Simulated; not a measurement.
# Ni8Si4Yb2, PBE: a self-consistent calculation at fixed positions

Program: an electronic-structure code (development build), plane waves with its own PAW datasets. The cell is a known structure type with other elements put in, then strained and with its atoms displaced. It was generated, and needn't be a real material.

## Input

Lengths are in Å, energies in eV and positions fractional. Keys for the starting density, mixing and convergence are left out.

```yaml
crystal:
  lattice:
    - [6.82039, -0.098602, -0.066081]
    - [-0.098602, 6.759177, 0.081612]
    - [-0.033619, 0.04152, 3.468517]
  atoms:
    - { symbol: Ni, position: [0.325468, 0.109141, 0.948345] }
    - { symbol: Ni, position: [0.412405, 0.832371, 0.496056] }
    - { symbol: Ni, position: [0.631946, 0.932719, 0.021093] }
    - { symbol: Ni, position: [0.580631, 0.176941, 0.53608] }
    - { symbol: Ni, position: [0.82697, 0.438649, 0.538305] }
    - { symbol: Ni, position: [0.898186, 0.638544, 0.974314] }
    - { symbol: Ni, position: [0.166426, 0.573875, 0.486594] }
    - { symbol: Ni, position: [0.074864, 0.341354, 0.994476] }
    - { symbol: Si, position: [0.218364, 0.794069, 0.036863] }
    - { symbol: Si, position: [0.728765, 0.716133, 0.503401] }
    - { symbol: Si, position: [0.765732, 0.211567, 0.030667] }
    - { symbol: Si, position: [0.273995, 0.295006, 0.468174] }
    - { symbol: Yb, position: [0.002681, 0.998273, 0.474369] }
    - { symbol: Yb, position: [0.497919, 0.505561, 0.00372] }
kpoints:
  mp_grid: { grid: [3, 3, 5], shift: [0.5, 0.0, 0.0] }
magnetization:
  spin_polarized: false
scf:
  occupations: { method: fermi_dirac }
  lower_state_search: "off"
hamiltonian:
  pseudopotentials: { kind: paw }
  xc: pbe
basis:
  ecutwfc: 420
```

## Result

- Free energy: -76854.5272 eV per cell, -5489.6091 eV per atom (its zero depends on the PAW datasets)
- Energy extrapolated to zero smearing: -76854.3440 eV per cell
- Valence electrons: 208
- k-points at the start of the run: 23
- Spin: not polarised

Electrons near each atom are the smooth valence density's integral over a sphere (radii in Å: Ni 1.38, Si 1.40, Yb 1.40). The spheres may overlap, only waves up to 11 Å⁻¹ are summed, and the values aren't ionic charges.

| Atom | Electrons |
|---|---|
| Ni 1 | 18.49 |
| Ni 2 | 18.44 |
| Ni 3 | 18.38 |
| Ni 4 | 18.53 |
| Ni 5 | 18.70 |
| Ni 6 | 18.63 |
| Ni 7 | 18.53 |
| Ni 8 | 18.47 |
| Si 9 | 4.36 |
| Si 10 | 4.66 |
| Si 11 | 4.53 |
| Si 12 | 4.76 |
| Yb 13 | 22.44 |
| Yb 14 | 22.43 |

Long-wave Fourier components of the smooth valence density, as its integral over the cell times exp(-iG·r), in electrons:

| h k l | d, Å | Re | Im |
|---|---|---|---|
| 1 0 0 | 6.817 | -3.35 | -1.06 |
| 0 1 0 | 6.756 | -6.44 | -3.28 |
| 1 -1 0 | 4.869 | -16.1 | -3.22 |
| 1 1 0 | 4.731 | -19.1 | -4.59 |
| 0 0 1 | 3.467 | -0.07 | 6.44 |
| 2 0 0 | 3.409 | 31.1 | -0.91 |
| 0 2 0 | 3.378 | 36.8 | -5.55 |
| 0 1 1 | 3.115 | -6.73 | -7.75 |
| 1 0 -1 | 3.114 | -12.3 | 3.55 |
| 2 -1 0 | 3.079 | 22.6 | -6.76 |
| 1 0 1 | 3.067 | -15.8 | -1.24 |
| 1 -2 0 | 3.062 | 17.8 | 6.62 |
| 0 1 -1 | 3.055 | -20.5 | -1.45 |
| 2 1 0 | 3.009 | -11.6 | -5.96 |

This state isn't known to be the ground state.
